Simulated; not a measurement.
# Ti2Cd2, PBE: a self-consistent calculation at fixed positions

Program: an electronic-structure code (development build), plane waves with its own PAW datasets. The cell is strained, with displaced atoms. It was generated, and needn't be a real material.

## Input

Lengths are in Å, energies in eV and positions fractional. Keys for the starting density, mixing and convergence are left out.

```yaml
crystal:
  lattice:
    - [2.941881, 0.00184, 0.005926]
    - [0.00184, 2.926635, 0.011084]
    - [0.018273, 0.034177, 9.119786]
  atoms:
    - { symbol: Ti, position: [0.09179, 0.590473, 0.644011] }
    - { symbol: Ti, position: [0.585919, 0.036985, 0.38687] }
    - { symbol: Cd, position: [0.937669, 0.390548, 0.117617] }
    - { symbol: Cd, position: [0.503335, 0.989231, 0.877906] }
kpoints:
  mp_grid: { grid: [6, 6, 2], shift: [0.5, 0.5, 0.5] }
magnetization:
  spin_polarized: false
scf:
  occupations: { method: fermi_dirac }
  lower_state_search: "off"
hamiltonian:
  pseudopotentials: { kind: paw }
  xc: pbe
basis:
  ecutwfc: 420
```

## Result

- Free energy: -21507.7700 eV per cell, -5376.9425 eV per atom (its zero depends on the PAW datasets)
- Energy extrapolated to zero smearing: -21507.7066 eV per cell
- Valence electrons: 64
- k-points at the start of the run: 36
- Spin: not polarised

Electrons near each atom are the smooth valence density's integral over a sphere (radii in Å: Ti 1.40, Cd 1.40). The spheres may overlap, only waves up to 11 Å⁻¹ are summed, and the values aren't ionic charges.

| Atom | Electrons |
|---|---|
| Ti 1 | 10.74 |
| Ti 2 | 10.67 |
| Cd 3 | 18.86 |
| Cd 4 | 18.95 |

Long-wave Fourier components of the smooth valence density, as its integral over the cell times exp(-iG·r), in electrons:

| h k l | d, Å | Re | Im |
|---|---|---|---|
| 0 0 1 | 9.120 | 12.3 | 1.90 |
| 0 0 2 | 4.560 | 1.37 | 0.20 |
| 0 0 3 | 3.040 | -6.75 | -3.89 |
| 1 0 0 | 2.942 | -1.13 | 5.12 |
| 0 1 0 | 2.927 | 3.89 | -5.31 |
| 1 0 1 | 2.803 | 8.76 | -5.13 |
| 1 0 -1 | 2.796 | -7.89 | 12.0 |
| 0 1 1 | 2.793 | -9.57 | 0.25 |
| 0 1 -1 | 2.780 | 10.4 | -13.1 |
| 1 0 2 | 2.477 | -3.58 | -30.6 |
| 0 1 2 | 2.471 | -1.82 | 29.5 |
| 1 0 -2 | 2.467 | 0.74 | 33.8 |
| 0 1 -2 | 2.454 | 5.17 | -32.6 |
| 0 0 4 | 2.280 | -31.5 | 3.06 |

This state isn't known to be the ground state.
